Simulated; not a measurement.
# Cd2Ba4, a composed functional: a self-consistent calculation at fixed positions

Program: an electronic-structure code (development build), plane waves with its own PAW datasets. The cell is strained, with displaced atoms. It was generated, and needn't be a real material.

## Input

Lengths are in Å, energies in eV and positions fractional. Keys for the starting density, mixing and convergence are left out.

```yaml
crystal:
  lattice:
    - [0.178816, 8.805589, 0.044893]
    - [4.503733, 0.089408, -0.055124]
    - [2.394638, 2.206168, -7.738467]
  atoms:
    - { symbol: Cd, position: [0.004342, 0.022424, 0.009398] }
    - { symbol: Cd, position: [0.492979, 0.000897, 0.006063] }
    - { symbol: Ba, position: [0.201074, 0.382794, 0.24957] }
    - { symbol: Ba, position: [0.686027, 0.378707, 0.28918] }
    - { symbol: Ba, position: [0.311534, 0.684587, 0.732568] }
    - { symbol: Ba, position: [0.810819, 0.642872, 0.759926] }
kpoints:
  mp_grid: { grid: [1, 3, 1], shift: [0, 0, 0] }
magnetization:
  spin_polarized: false
scf:
  occupations: { method: methfessel_paxton, width: 0.0199 }
hamiltonian:
  pseudopotentials: { kind: paw }
  xc:
    exchange: pbe
    correlation: pbe
    exx: { coeff: 0.5, omega: 0.332 }
basis:
  ecutwfc: 420
```

## Result

The hybrid ran on the mesh above. Its free energy and density were then corrected to a 2×4×3 mesh, by adding the change that a PBE run showed between the two meshes.

- Free energy: -40361.3251 eV per cell, -6726.8875 eV per atom (its zero depends on the PAW datasets)
- Valence electrons: 80
- k-points at the start of the run: 2
- Spin: not polarised

Electrons near each atom are the smooth valence density's integral over a sphere (radii in Å: Cd 1.40, Ba 1.40). The spheres may overlap, only waves up to 11 Å⁻¹ are summed, and the values aren't ionic charges.

| Atom | Electrons |
|---|---|
| Cd 1 | 18.67 |
| Cd 2 | 18.68 |
| Ba 3 | 7.32 |
| Ba 4 | 7.30 |
| Ba 5 | 7.31 |
| Ba 6 | 7.31 |

Long-wave Fourier components of the smooth valence density, as its integral over the cell times exp(-iG·r), in electrons:

| h k l | d, Å | Re | Im |
|---|---|---|---|
| 1 0 0 | 8.488 | -0.77 | -1.63 |
| 0 0 1 | 7.720 | 35.1 | -1.64 |
| 1 0 1 | 6.653 | 0.65 | -1.65 |
| 1 0 -1 | 5.082 | 1.50 | -1.77 |
| 0 1 1 | 4.350 | 16.5 | -0.98 |
| 0 1 0 | 4.291 | 18.7 | -0.52 |
| 2 0 0 | 4.244 | 16.4 | 1.05 |
| 2 0 1 | 4.219 | 19.0 | 0.05 |
| 1 1 1 | 4.048 | -0.48 | -3.12 |
| 1 0 2 | 3.926 | -3.65 | -1.43 |
| 1 -1 0 | 3.897 | -0.79 | 0.13 |
| 0 0 2 | 3.860 | 12.1 | -1.19 |
| 1 1 0 | 3.765 | 0.24 | -3.90 |
| 1 -1 -1 | 3.715 | -0.03 | 3.00 |

This state isn't known to be the ground state.
